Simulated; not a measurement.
# Ba2YO6Sb, HSE06: a self-consistent calculation at fixed positions

Program: an electronic-structure code (development build), plane waves with its own PAW datasets. The cell is a known structure type with other elements put in, at an estimated volume. It was generated, and needn't be a real material.

## Input

Lengths are in Å, energies in eV and positions fractional. Keys for the starting density, mixing and convergence are left out.

```yaml
crystal:
  lattice:
    - [0.0, 4.321098, 4.321098]
    - [4.321098, 0.0, 4.321098]
    - [4.321098, 4.321098, 0.0]
  atoms:
    - { symbol: Ba, position: [0.25, 0.25, 0.25] }
    - { symbol: Ba, position: [0.75, 0.75, 0.75] }
    - { symbol: "Y", position: [0.5, 0.5, 0.5] }
    - { symbol: O, position: [0.75, 0.25, 0.25] }
    - { symbol: O, position: [0.25, 0.75, 0.25] }
    - { symbol: O, position: [0.25, 0.75, 0.75] }
    - { symbol: O, position: [0.75, 0.25, 0.75] }
    - { symbol: O, position: [0.25, 0.25, 0.75] }
    - { symbol: O, position: [0.75, 0.75, 0.25] }
    - { symbol: Sb, position: [0.0, 0.0, 0.0] }
kpoints:
  mp_grid: { grid: [2, 2, 2], shift: [0, 0, 0] }
magnetization:
  spin_polarized: false
scf:
  occupations: { method: cold, width: 0.0182 }
hamiltonian:
  pseudopotentials: { kind: paw }
  xc: hse06
basis:
  ecutwfc: 420
```

## Result

The hybrid ran on the mesh above. Its free energy and density were then corrected to a 4×4×4 mesh, by adding the change that a PBE run showed between the two meshes.

- Free energy: -25662.3827 eV per cell, -2566.2383 eV per atom (its zero depends on the PAW datasets)
- Valence electrons: 82
- k-points at the start of the run: 3
- Spin: not polarised

Electrons near each atom are the smooth valence density's integral over a sphere (radii in Å: Ba 1.40, Y 1.40, O 0.95, Sb 1.40). The spheres may overlap, only waves up to 11 Å⁻¹ are summed, and the values aren't ionic charges.

| Atom | Electrons |
|---|---|
| Ba 1 | 7.31 |
| Ba 2 | 7.31 |
| Y 3 | 9.31 |
| O 4 | 5.67 |
| O 5 | 5.67 |
| O 6 | 5.67 |
| O 7 | 5.67 |
| O 8 | 5.67 |
| O 9 | 5.67 |
| Sb 10 | 13.04 |

Long-wave Fourier components of the smooth valence density, as its integral over the cell times exp(-iG·r), in electrons:

| h k l | d, Å | Re | Im |
|---|---|---|---|
| 0 0 1 | 4.990 | 3.73 | 0.00 |
| 0 1 0 | 4.990 | 3.73 | 0.00 |
| 1 0 0 | 4.990 | 3.73 | 0.00 |
| 1 1 1 | 4.990 | 3.73 | 0.00 |
| 0 1 1 | 4.321 | 17.7 | 0.00 |
| 1 0 1 | 4.321 | 17.7 | 0.00 |
| 1 1 0 | 4.321 | 17.7 | 0.00 |
| 0 1 -1 | 3.055 | 12.0 | 0.00 |
| 1 0 -1 | 3.055 | 12.0 | 0.00 |
| 1 1 2 | 3.055 | 12.0 | 0.00 |
| 1 2 1 | 3.055 | 12.0 | 0.00 |
| 1 -1 0 | 3.055 | 12.0 | 0.00 |
| 2 1 1 | 3.055 | 12.0 | 0.00 |
| 0 1 2 | 2.606 | 3.29 | 0.00 |

This state isn't known to be the ground state.
